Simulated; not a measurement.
# NCH5, a composed functional: a self-consistent calculation at fixed positions

Program: an electronic-structure code (development build), plane waves with its own PAW datasets. The system is an isolated atom, molecule or cluster in a periodic box.

## Input

Lengths are in Å, energies in eV and positions fractional. Keys for the starting density, mixing and convergence are left out.

```yaml
crystal:
  lattice:
    - [14.777064, 0.0, 0.0]
    - [0.0, 13.624767, 0.0]
    - [0.0, 0.0, 14.212755]
  atoms:
    - { symbol: "N", position: [0.465244364, 0.518008766, 0.464772206] }
    - { symbol: C, position: [0.538703356, 0.497211837, 0.53081598] }
    - { symbol: H, position: [0.405793331, 0.516319085, 0.503195965] }
    - { symbol: H, position: [0.460802708, 0.459369973, 0.421905104] }
    - { symbol: H, position: [0.594206669, 0.473025568, 0.496615446] }
    - { symbol: H, position: [0.552875574, 0.559887228, 0.572184347] }
    - { symbol: H, position: [0.512530514, 0.440112772, 0.578094896] }
kpoints:
  mp_grid: { grid: [1, 1, 1], shift: [0.0, 0.0, 0.0] }
magnetization:
  spin_polarized: false
scf:
  occupations: { method: fermi_dirac }
  lower_state_search: "off"
hamiltonian:
  pseudopotentials: { kind: paw }
  xc:
    exchange: { pbe: { weight: 1.0, kappa: 1.145, mu: 0.2733 } }
    correlation: pbesol
basis:
  ecutwfc: 420
```

## Result

- Free energy: -727.2413 eV per cell, -103.8916 eV per atom (its zero depends on the PAW datasets)
- Energy extrapolated to zero smearing: -727.2413 eV per cell
- Valence electrons: 14
- k-points at the start of the run: 1
- Spin: not polarised

Electrons near each atom are the smooth valence density's integral over a sphere (radii in Å: N 1.02, C 1.06, H 0.66). The spheres may overlap, only waves up to 11 Å⁻¹ are summed, and the values aren't ionic charges.

| Atom | Electrons |
|---|---|
| N 1 | 5.46 |
| C 2 | 4.83 |
| H 3 | 0.95 |
| H 4 | 1.00 |
| H 5 | 1.00 |
| H 6 | 0.93 |
| H 7 | 0.89 |

Long-wave Fourier components of the smooth valence density, as its integral over the cell times exp(-iG·r), in electrons:

| h k l | d, Å | Re | Im |
|---|---|---|---|
| 1 0 0 | 14.777 | -13.1 | 0.05 |
| 0 0 1 | 14.213 | -13.2 | 0.04 |
| 0 1 0 | 13.625 | -13.4 | 0.29 |
| 1 0 1 | 10.244 | 11.6 | -0.07 |
| 1 0 -1 | 10.244 | 13.0 | -0.01 |
| 1 1 0 | 10.017 | 12.7 | -0.30 |
| 1 -1 0 | 10.017 | 12.4 | 0.24 |
| 0 1 1 | 9.835 | 12.8 | -0.30 |
| 0 1 -1 | 9.835 | 12.6 | -0.28 |
| 1 1 1 | 8.188 | -11.5 | 0.25 |
| 1 1 -1 | 8.188 | -12.6 | 0.34 |
| 1 -1 1 | 8.188 | -10.9 | -0.21 |
| 1 -1 -1 | 8.188 | -12.5 | -0.29 |
| 2 0 0 | 7.388 | 10.7 | -0.03 |

This state isn't known to be the ground state.
